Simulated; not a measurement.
# C2H4Cl2F2, r2SCAN: a self-consistent calculation at fixed positions

Program: an electronic-structure code (development build), plane waves with its own PAW datasets. The cell is strained, with displaced atoms. It was generated, and needn't be a real material.

## Input

Lengths are in Å, energies in eV and positions fractional. Keys for the starting density, mixing and convergence are left out.

```yaml
crystal:
  lattice:
    - [6.759478, -0.001122, -0.006766]
    - [-0.000688, 4.142871, -0.005464]
    - [-1.571406, -0.006022, 4.759347]
  atoms:
    - { symbol: C, position: [0.19535, 0.858865, 0.355396] }
    - { symbol: C, position: [0.813803, 0.355716, 0.65616] }
    - { symbol: H, position: [0.146561, 0.609203, 0.291444] }
    - { symbol: H, position: [0.847966, 0.107889, 0.697969] }
    - { symbol: H, position: [0.263626, 0.883366, 0.564366] }
    - { symbol: H, position: [0.730613, 0.39355, 0.428749] }
    - { symbol: Cl, position: [0.359147, 0.993258, 0.171785] }
    - { symbol: Cl, position: [0.634454, 0.496793, 0.82995] }
    - { symbol: F, position: [0.012636, 0.047944, 0.267154] }
    - { symbol: F, position: [0.987961, 0.550782, 0.741802] }
kpoints:
  mp_grid: { grid: [3, 4, 4], shift: [0.0, 0.0, 0.0] }
magnetization:
  spin_polarized: false
scf:
  occupations: { method: tetrahedron }
  lower_state_search: "off"
hamiltonian:
  pseudopotentials: { kind: paw }
  xc: r2scan
basis:
  ecutwfc: 500
```

## Result

- Free energy: -4354.3276 eV per cell, -435.4328 eV per atom (its zero depends on the PAW datasets)
- Valence electrons: 40
- k-points at the start of the run: 26
- Spin: not polarised

Electrons near each atom are the smooth valence density's integral over a sphere (radii in Å: C 1.06, H 0.66, Cl 1.28, F 0.96). The spheres may overlap, only waves up to 11 Å⁻¹ are summed, and the values aren't ionic charges.

| Atom | Electrons |
|---|---|
| C 1 | 4.73 |
| C 2 | 4.69 |
| H 3 | 0.87 |
| H 4 | 0.92 |
| H 5 | 1.00 |
| H 6 | 0.86 |
| Cl 7 | 6.40 |
| Cl 8 | 6.34 |
| F 9 | 6.81 |
| F 10 | 6.84 |

Long-wave Fourier components of the smooth valence density, as its integral over the cell times exp(-iG·r), in electrons:

| h k l | d, Å | Re | Im |
|---|---|---|---|
| 1 0 0 | 6.417 | 8.79 | -0.23 |
| 0 0 1 | 4.758 | -1.53 | 0.06 |
| 1 0 -1 | 4.571 | 7.42 | 0.14 |
| 0 1 0 | 4.143 | 0.05 | 0.22 |
| 1 -1 0 | 3.482 | -5.15 | -10.1 |
| 1 1 0 | 3.479 | 5.39 | -10.2 |
| 1 0 1 | 3.351 | -14.7 | 0.20 |
| 2 0 0 | 3.208 | 4.58 | 0.03 |
| 2 0 -1 | 3.160 | 0.72 | -0.38 |
| 0 1 -1 | 3.128 | -0.68 | 17.8 |
| 0 1 1 | 3.120 | -0.22 | -17.7 |
| 1 1 -1 | 3.072 | -1.02 | 6.28 |
| 1 -1 -1 | 3.067 | 0.84 | 6.09 |
| 1 -1 1 | 2.608 | 3.97 | -6.56 |

This state isn't known to be the ground state.
